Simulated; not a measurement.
# LuTl2O4V, a composed functional: a self-consistent calculation at fixed positions

Program: an electronic-structure code (development build), plane waves with its own PAW datasets. The cell is a known structure type with other elements put in, then strained and with its atoms displaced. It was generated, and needn't be a real material.

## Input

Lengths are in Å, energies in eV and positions fractional. Keys for the starting density, mixing and convergence are left out.

```yaml
crystal:
  lattice:
    - [3.52394, -0.044748, 0.005943]
    - [-0.044748, 3.685952, -0.022781]
    - [0.014111, -0.054093, 8.446925]
  atoms:
    - { symbol: Lu, position: [0.964634, 0.981463, 0.981515] }
    - { symbol: Tl, position: [0.535095, 0.554002, 0.732669] }
    - { symbol: Tl, position: [0.500802, 0.505875, 0.273528] }
    - { symbol: O, position: [0.502372, 0.048805, 0.84109] }
    - { symbol: O, position: [0.052581, 0.546642, 0.831991] }
    - { symbol: O, position: [0.559141, 0.030731, 0.145296] }
    - { symbol: O, position: [0.964568, 0.500659, 0.173938] }
    - { symbol: V, position: [0.992663, 0.999672, 0.488227] }
kpoints:
  mp_grid: { grid: [5, 5, 2], shift: [0.5, 0.0, 0.5] }
magnetization:
  spin_polarized: false
scf:
  occupations: { method: methfessel_paxton, width: 0.0258 }
  lower_state_search: "off"
hamiltonian:
  pseudopotentials: { kind: paw }
  xc: { exchange: b88, correlation: pbe }
basis:
  ecutwfc: 420
```

## Result

- Free energy: -42924.9430 eV per cell, -5365.6179 eV per atom (its zero depends on the PAW datasets)
- Energy extrapolated to zero smearing: -42924.9433 eV per cell
- Valence electrons: 88
- k-points at the start of the run: 25
- Spin: not polarised

Electrons near each atom are the smooth valence density's integral over a sphere (radii in Å: Lu 1.40, Tl 1.40, O 0.95, V 1.40). The spheres may overlap, only waves up to 11 Å⁻¹ are summed, and the values aren't ionic charges.

| Atom | Electrons |
|---|---|
| Lu 1 | 23.55 |
| Tl 2 | 12.07 |
| Tl 3 | 12.03 |
| O 4 | 5.89 |
| O 5 | 5.95 |
| O 6 | 5.81 |
| O 7 | 5.85 |
| V 8 | 11.56 |

Long-wave Fourier components of the smooth valence density, as its integral over the cell times exp(-iG·r), in electrons:

| h k l | d, Å | Re | Im |
|---|---|---|---|
| 0 0 1 | 8.446 | 20.5 | 2.06 |
| 0 0 2 | 4.223 | 2.80 | 6.72 |
| 0 1 0 | 3.685 | 12.1 | 4.35 |
| 1 0 0 | 3.523 | 11.4 | 7.70 |
| 0 1 -1 | 3.393 | 15.6 | -1.16 |
| 0 1 1 | 3.362 | 9.12 | 3.25 |
| 1 0 1 | 3.255 | 11.4 | 4.98 |
| 1 0 -1 | 3.248 | 8.48 | 3.30 |
| 0 0 3 | 2.816 | -4.31 | 3.02 |
| 0 1 -2 | 2.794 | 38.3 | -4.33 |
| 0 1 2 | 2.760 | 36.5 | 3.67 |
| 1 0 2 | 2.709 | 35.9 | 6.57 |
| 1 0 -2 | 2.701 | 30.1 | -2.07 |
| 1 -1 0 | 2.579 | 18.4 | 1.63 |

This state isn't known to be the ground state.
